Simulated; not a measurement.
# RbAlS2O8, PBE: a self-consistent calculation at fixed positions

Program: an electronic-structure code (development build), plane waves with its own PAW datasets. The cell is a known structure type with other elements put in, then strained and with its atoms displaced. It was generated, and needn't be a real material.

## Input

Lengths are in Å, energies in eV and positions fractional. Keys for the starting density, mixing and convergence are left out.

```yaml
crystal:
  lattice:
    - [4.790266, -0.09485, 0.002491]
    - [-2.477275, 4.044225, -0.020796]
    - [0.004214, -0.038185, 7.942638]
  atoms:
    - { symbol: Rb, position: [0.03955, 0.014008, 0.006513] }
    - { symbol: Al, position: [0.029144, 0.018777, 0.5067] }
    - { symbol: S, position: [0.296903, 0.633191, 0.235161] }
    - { symbol: S, position: [0.693268, 0.364826, 0.779058] }
    - { symbol: O, position: [0.343065, 0.692919, 0.011442] }
    - { symbol: O, position: [0.658779, 0.340608, 0.982714] }
    - { symbol: O, position: [0.308236, 0.338913, 0.312683] }
    - { symbol: O, position: [0.641432, 0.959088, 0.317293] }
    - { symbol: O, position: [0.995783, 0.656938, 0.329055] }
    - { symbol: O, position: [0.350187, 0.371885, 0.694611] }
    - { symbol: O, position: [0.952069, 0.62115, 0.676049] }
    - { symbol: O, position: [0.649811, 0.011599, 0.6822] }
kpoints:
  mp_grid: { grid: [5, 5, 3], shift: [0.5, 0.0, 0.0] }
magnetization:
  spin_polarized: false
scf:
  occupations: { method: gaussian, width: 0.0749 }
  lower_state_search: "off"
hamiltonian:
  pseudopotentials: { kind: paw }
  xc: pbe
basis:
  ecutwfc: 420
```

## Result

- Free energy: -10140.9080 eV per cell, -845.0757 eV per atom (its zero depends on the PAW datasets)
- Energy extrapolated to zero smearing: -10140.9080 eV per cell
- Valence electrons: 72
- k-points at the start of the run: 38
- Spin: not polarised

Electrons near each atom are the smooth valence density's integral over a sphere (radii in Å: Rb 1.40, Al 1.40, S 1.32, O 0.95). The spheres may overlap, only waves up to 11 Å⁻¹ are summed, and the values aren't ionic charges.

| Atom | Electrons |
|---|---|
| Rb 1 | 7.61 |
| Al 2 | 1.78 |
| S 3 | 7.22 |
| S 4 | 7.76 |
| O 5 | 5.50 |
| O 6 | 5.66 |
| O 7 | 5.81 |
| O 8 | 5.68 |
| O 9 | 5.66 |
| O 10 | 5.58 |
| O 11 | 5.95 |
| O 12 | 5.59 |

Long-wave Fourier components of the smooth valence density, as its integral over the cell times exp(-iG·r), in electrons:

| h k l | d, Å | Re | Im |
|---|---|---|---|
| 0 0 1 | 7.942 | 4.35 | 0.11 |
| 1 -1 0 | 4.181 | -2.43 | -0.05 |
| 1 0 0 | 4.035 | -2.51 | -0.70 |
| 0 1 0 | 3.994 | -5.09 | 0.51 |
| 0 0 2 | 3.971 | -9.98 | 0.88 |
| 1 -1 1 | 3.709 | 7.18 | -2.37 |
| 1 -1 -1 | 3.691 | -6.76 | -0.80 |
| 1 0 -1 | 3.604 | 6.54 | -0.25 |
| 1 0 1 | 3.591 | -9.39 | -3.16 |
| 0 1 -1 | 3.582 | -5.92 | 0.70 |
| 0 1 1 | 3.555 | 7.26 | -2.86 |
| 1 -1 2 | 2.888 | 2.71 | -2.32 |
| 1 -1 -2 | 2.871 | -0.63 | -2.85 |
| 1 0 -2 | 2.837 | 2.99 | -0.83 |

This state isn't known to be the ground state.
